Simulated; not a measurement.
# Cs2Ce2Ag2S6, revPBE: a self-consistent calculation at fixed positions

Program: an electronic-structure code (development build), plane waves with its own PAW datasets. The cell is a known structure type with other elements put in, then strained and with its atoms displaced. It was generated, and needn't be a real material.

## Input

Lengths are in Å, energies in eV and positions fractional. Keys for the starting density, mixing and convergence are left out.

```yaml
crystal:
  lattice:
    - [4.240046, -0.013072, 0.029408]
    - [2.144214, -7.869857, -0.000996]
    - [-0.075382, -0.021747, -10.82441]
  atoms:
    - { symbol: Cs, position: [0.747818, 0.535481, 0.76426] }
    - { symbol: Cs, position: [0.290876, 0.418357, 0.235873] }
    - { symbol: Ce, position: [0.027437, 0.044013, 0.998884] }
    - { symbol: Ce, position: [0.954467, 0.015968, 0.499932] }
    - { symbol: Ag, position: [0.434997, 0.095126, 0.735757] }
    - { symbol: Ag, position: [0.525445, 0.901037, 0.248374] }
    - { symbol: S, position: [0.059059, 0.875499, 0.737398] }
    - { symbol: S, position: [0.91686, 0.14453, 0.279045] }
    - { symbol: S, position: [0.441981, 0.228529, 0.949279] }
    - { symbol: S, position: [0.601163, 0.803159, 0.484068] }
    - { symbol: S, position: [0.621334, 0.747708, 0.044644] }
    - { symbol: S, position: [0.421603, 0.221631, 0.520993] }
kpoints:
  mp_grid: { grid: [5, 3, 2], shift: [0.0, 0.5, 0.5] }
magnetization:
  spin_polarized: false
scf:
  occupations: { method: fermi_dirac }
  lower_state_search: "off"
hamiltonian:
  pseudopotentials: { kind: paw }
  xc: revpbe
basis:
  ecutwfc: 420
```

## Result

- Free energy: -45153.7918 eV per cell, -3762.8160 eV per atom (its zero depends on the PAW datasets)
- Energy extrapolated to zero smearing: -45153.7157 eV per cell
- Valence electrons: 116
- k-points at the start of the run: 15
- Spin: not polarised

Electrons near each atom are the smooth valence density's integral over a sphere (radii in Å: Cs 1.40, Ce 1.40, Ag 1.40, S 1.32). The spheres may overlap, only waves up to 11 Å⁻¹ are summed, and the values aren't ionic charges.

| Atom | Electrons |
|---|---|
| Cs 1 | 6.70 |
| Cs 2 | 6.74 |
| Ce 3 | 9.25 |
| Ce 4 | 9.51 |
| Ag 5 | 18.02 |
| Ag 6 | 17.95 |
| S 7 | 5.25 |
| S 8 | 5.35 |
| S 9 | 5.44 |
| S 10 | 5.33 |
| S 11 | 5.18 |
| S 12 | 5.43 |

Long-wave Fourier components of the smooth valence density, as its integral over the cell times exp(-iG·r), in electrons:

| h k l | d, Å | Re | Im |
|---|---|---|---|
| 0 0 1 | 10.824 | -2.00 | 0.42 |
| 0 1 0 | 7.863 | 45.8 | -5.91 |
| 0 1 1 | 6.374 | 5.92 | 0.32 |
| 0 1 -1 | 6.349 | -16.8 | -0.26 |
| 0 0 2 | 5.412 | -19.7 | -2.21 |
| 0 1 2 | 4.466 | -1.67 | -3.04 |
| 0 1 -2 | 4.449 | -6.80 | 0.16 |
| 1 1 0 | 4.100 | -20.7 | -4.00 |
| 1 0 0 | 4.087 | -22.9 | -0.28 |
| 0 2 0 | 3.932 | 13.7 | -2.60 |
| 1 1 -1 | 3.850 | 6.51 | -3.66 |
| 1 0 -1 | 3.842 | -3.59 | -3.89 |
| 1 1 1 | 3.818 | -5.10 | -5.24 |
| 1 0 1 | 3.805 | 4.63 | 0.08 |

This state isn't known to be the ground state.
